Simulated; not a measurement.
# C4O4, BLYP: a self-consistent calculation at fixed positions

Program: an electronic-structure code (development build), plane waves with its own PAW datasets. The cell is strained, with displaced atoms. It was generated, and needn't be a real material.

## Input

Lengths are in Å, energies in eV and positions fractional. Keys for the starting density, mixing and convergence are left out.

```yaml
crystal:
  lattice:
    - [5.60916523, 0.00584018, 0.01350458]
    - [0.00584018, 5.54661817, -0.00849307]
    - [0.01350458, -0.00849307, 5.54298798]
  atoms:
    - { symbol: C, position: [0.96547041, 0.95365807, 0.95997332] }
    - { symbol: C, position: [0.54569276, 0.04418196, 0.45231543] }
    - { symbol: C, position: [0.46085652, 0.54487404, 0.04736659] }
    - { symbol: C, position: [0.04482774, 0.45518077, 0.54516681] }
    - { symbol: O, position: [0.06412959, 0.06666371, 0.06597174] }
    - { symbol: O, position: [0.43738553, 0.93261011, 0.56477698] }
    - { symbol: O, position: [0.56607284, 0.43400733, 0.92803691] }
    - { symbol: O, position: [0.93134288, 0.57583938, 0.43703701] }
kpoints:
  mp_grid: { grid: [3, 3, 3], shift: [0.0, 0.0, 0.0] }
magnetization:
  spin_polarized: false
scf:
  occupations: { method: fermi_dirac, width: 0.0581 }
  lower_state_search: "off"
hamiltonian:
  pseudopotentials: { kind: paw }
  xc: blyp
basis:
  ecutwfc: 420
```

## Result

- Free energy: -3277.3140 eV per cell, -409.6642 eV per atom (its zero depends on the PAW datasets)
- Energy extrapolated to zero smearing: -3277.3140 eV per cell
- Valence electrons: 40
- k-points at the start of the run: 14
- Spin: not polarised

Electrons near each atom are the smooth valence density's integral over a sphere (radii in Å: C 1.06, O 0.95). The spheres may overlap, only waves up to 11 Å⁻¹ are summed, and the values aren't ionic charges.

| Atom | Electrons |
|---|---|
| C 1 | 5.39 |
| C 2 | 5.11 |
| C 3 | 5.06 |
| C 4 | 4.89 |
| O 5 | 6.22 |
| O 6 | 6.12 |
| O 7 | 6.11 |
| O 8 | 6.05 |

Long-wave Fourier components of the smooth valence density, as its integral over the cell times exp(-iG·r), in electrons:

| h k l | d, Å | Re | Im |
|---|---|---|---|
| 1 0 0 | 5.609 | -0.02 | 0.19 |
| 0 1 0 | 5.547 | 0.13 | 0.39 |
| 0 0 1 | 5.543 | -0.11 | 0.05 |
| 1 0 1 | 3.952 | 0.21 | -4.42 |
| 1 1 0 | 3.948 | 0.09 | -4.12 |
| 1 -1 0 | 3.940 | 0.39 | -4.50 |
| 1 0 -1 | 3.933 | 0.22 | 3.98 |
| 0 1 -1 | 3.927 | -0.12 | -4.07 |
| 0 1 1 | 3.915 | 0.16 | -4.86 |
| 1 -1 1 | 3.220 | 22.0 | -0.95 |
| 1 1 1 | 3.218 | 22.2 | 0.51 |
| 1 1 -1 | 3.214 | 22.0 | -1.20 |
| 1 -1 -1 | 3.203 | 21.6 | 0.87 |
| 2 0 0 | 2.805 | 18.1 | -0.33 |

This state isn't known to be the ground state.
